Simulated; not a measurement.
# ZrCs2Se6, a composed functional: a self-consistent calculation at fixed positions

Program: an electronic-structure code (development build), plane waves with its own PAW datasets. The cell is a known structure type with other elements put in, then strained and with its atoms displaced. It was generated, and needn't be a real material.

## Input

Lengths are in Å, energies in eV and positions fractional. Keys for the starting density, mixing and convergence are left out.

```yaml
crystal:
  lattice:
    - [0.037377, 5.378604, 5.338546]
    - [5.302719, 0.016929, 5.358994]
    - [5.30045, 5.396782, 0.019199]
  atoms:
    - { symbol: Zr, position: [0.997661, 0.022998, 0.986674] }
    - { symbol: Cs, position: [0.24516, 0.258382, 0.243291] }
    - { symbol: Cs, position: [0.74615, 0.747829, 0.757277] }
    - { symbol: Se, position: [0.782917, 0.226593, 0.225254] }
    - { symbol: Se, position: [0.215495, 0.780392, 0.23043] }
    - { symbol: Se, position: [0.238562, 0.749902, 0.763045] }
    - { symbol: Se, position: [0.77646, 0.240484, 0.766518] }
    - { symbol: Se, position: [0.243779, 0.194226, 0.776589] }
    - { symbol: Se, position: [0.752368, 0.762632, 0.259064] }
kpoints:
  mp_grid: { grid: [3, 3, 3], shift: [0.5, 0.0, 0.0] }
magnetization:
  spin_polarized: false
scf:
  occupations: { method: fermi_dirac }
  lower_state_search: "off"
hamiltonian:
  pseudopotentials: { kind: paw }
  xc: { exchange: r2scan, correlation: pbe }
basis:
  ecutwfc: 500
```

## Result

- Free energy: -48434.3766 eV per cell, -5381.5974 eV per atom (its zero depends on the PAW datasets)
- Energy extrapolated to zero smearing: -48434.1561 eV per cell
- Valence electrons: 126
- k-points at the start of the run: 14
- Spin: not polarised

Electrons near each atom are the smooth valence density's integral over a sphere (radii in Å: Zr 1.40, Cs 1.40, Se 1.40). The spheres may overlap, only waves up to 11 Å⁻¹ are summed, and the values aren't ionic charges.

| Atom | Electrons |
|---|---|
| Zr 1 | 10.69 |
| Cs 2 | 6.72 |
| Cs 3 | 6.71 |
| Se 4 | 15.00 |
| Se 5 | 14.88 |
| Se 6 | 14.81 |
| Se 7 | 14.99 |
| Se 8 | 15.13 |
| Se 9 | 14.78 |

Long-wave Fourier components of the smooth valence density, as its integral over the cell times exp(-iG·r), in electrons:

| h k l | d, Å | Re | Im |
|---|---|---|---|
| 1 1 1 | 6.187 | 21.6 | -0.31 |
| 0 1 0 | 6.161 | 21.1 | -0.69 |
| 0 0 1 | 6.157 | 18.6 | 0.85 |
| 1 0 0 | 6.129 | 20.1 | 0.06 |
| 1 0 1 | 5.379 | 26.2 | -3.99 |
| 1 1 0 | 5.339 | 26.0 | -6.25 |
| 0 1 1 | 5.283 | 25.3 | -4.25 |
| 0 1 -1 | 3.790 | -6.45 | -5.00 |
| 2 1 1 | 3.789 | -6.42 | -1.58 |
| 1 1 2 | 3.781 | -7.36 | -2.99 |
| 1 2 1 | 3.769 | -6.22 | -10.7 |
| 1 -1 0 | 3.757 | -7.26 | -0.13 |
| 1 0 -1 | 3.741 | -7.53 | -0.45 |
| 2 1 2 | 3.244 | 0.48 | -0.11 |

This state isn't known to be the ground state.
